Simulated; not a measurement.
# O8Mg2Na4Si2, r2SCAN: a self-consistent calculation at fixed positions

Program: an electronic-structure code (development build), plane waves with its own PAW datasets. The cell matches entry 2106243 of the Crystallography Open Database, at 1.043 times its volume per atom.

## Input

Lengths are in Å, energies in eV and positions fractional. Keys for the starting density, mixing and convergence are left out.

```yaml
crystal:
  lattice:
    - [7.11457478, 0.0, 0.0]
    - [0.0, 5.56184292, 0.0]
    - [0.00278904, 0.0, 5.33466334]
  atoms:
    - { symbol: O, position: [0.71678, 0.60026, 0.43548] }
    - { symbol: O, position: [0.21678, 0.39974, 0.93548] }
    - { symbol: O, position: [0.27791, 0.71452, 0.31204] }
    - { symbol: O, position: [0.77791, 0.28548, 0.81204] }
    - { symbol: Mg, position: [0.0, 0.18612, 0.0] }
    - { symbol: Mg, position: [0.5, 0.81388, 0.5] }
    - { symbol: O, position: [0.93827, 0.21182, 0.36245] }
    - { symbol: O, position: [0.43827, 0.78818, 0.86245] }
    - { symbol: O, position: [0.55832, 0.15553, 0.42645] }
    - { symbol: O, position: [0.05832, 0.84447, 0.92645] }
    - { symbol: Na, position: [0.49469, 0.18565, 0.98922] }
    - { symbol: Na, position: [0.99469, 0.81435, 0.48922] }
    - { symbol: Na, position: [0.7499, 0.6718, 0.98468] }
    - { symbol: Na, position: [0.2499, 0.3282, 0.48468] }
    - { symbol: Si, position: [0.24768, 0.68748, 0.00561] }
    - { symbol: Si, position: [0.74768, 0.31252, 0.50561] }
kpoints:
  mp_grid: { grid: [3, 3, 4], shift: [0.0, 0.0, 0.0] }
magnetization:
  spin_polarized: false
scf:
  occupations: { method: cold, width: 0.0101 }
  lower_state_search: "off"
hamiltonian:
  pseudopotentials: { kind: paw }
  xc: r2scan
basis:
  ecutwfc: 500
```

## Result

- Free energy: -15655.8308 eV per cell, -978.4894 eV per atom (its zero depends on the PAW datasets)
- Energy extrapolated to zero smearing: -15655.8308 eV per cell
- Valence electrons: 112
- k-points at the start of the run: 14
- Spin: not polarised

Electrons near each atom are the smooth valence density's integral over a sphere (radii in Å: O 0.95, Mg 1.40, Na 1.40, Si 1.40). The spheres may overlap, only waves up to 11 Å⁻¹ are summed, and the values aren't ionic charges.

| Atom | Electrons |
|---|---|
| O 1 | 5.85 |
| O 2 | 5.85 |
| O 3 | 5.87 |
| O 4 | 5.87 |
| Mg 5 | 9.77 |
| Mg 6 | 9.77 |
| O 7 | 5.85 |
| O 8 | 5.85 |
| O 9 | 5.85 |
| O 10 | 5.85 |
| Na 11 | 8.41 |
| Na 12 | 8.41 |
| Na 13 | 8.33 |
| Na 14 | 8.33 |
| Si 15 | 6.81 |
| Si 16 | 6.81 |

Long-wave Fourier components of the smooth valence density, as its integral over the cell times exp(-iG·r), in electrons:

| h k l | d, Å | Re | Im |
|---|---|---|---|
| 0 1 0 | 5.562 | 0.90 | 0.00 |
| 1 1 0 | 4.382 | 1.24 | -5.56 |
| 1 -1 0 | 4.382 | -1.24 | 5.56 |
| 1 0 1 | 4.269 | 4.10 | -2.60 |
| 1 0 -1 | 4.267 | 8.89 | 0.44 |
| 0 1 1 | 3.850 | 0.07 | -7.27 |
| 0 1 -1 | 3.850 | -0.07 | -7.27 |
| 2 0 0 | 3.557 | 8.54 | 0.57 |
| 1 1 1 | 3.386 | 3.03 | -2.60 |
| 1 -1 1 | 3.386 | 3.03 | -2.60 |
| 1 1 -1 | 3.385 | 0.65 | -1.08 |
| 1 -1 -1 | 3.385 | 0.65 | -1.08 |
| 2 1 0 | 2.997 | 32.0 | 0.79 |
| 2 -1 0 | 2.997 | 32.0 | 0.79 |

This state isn't known to be the ground state.
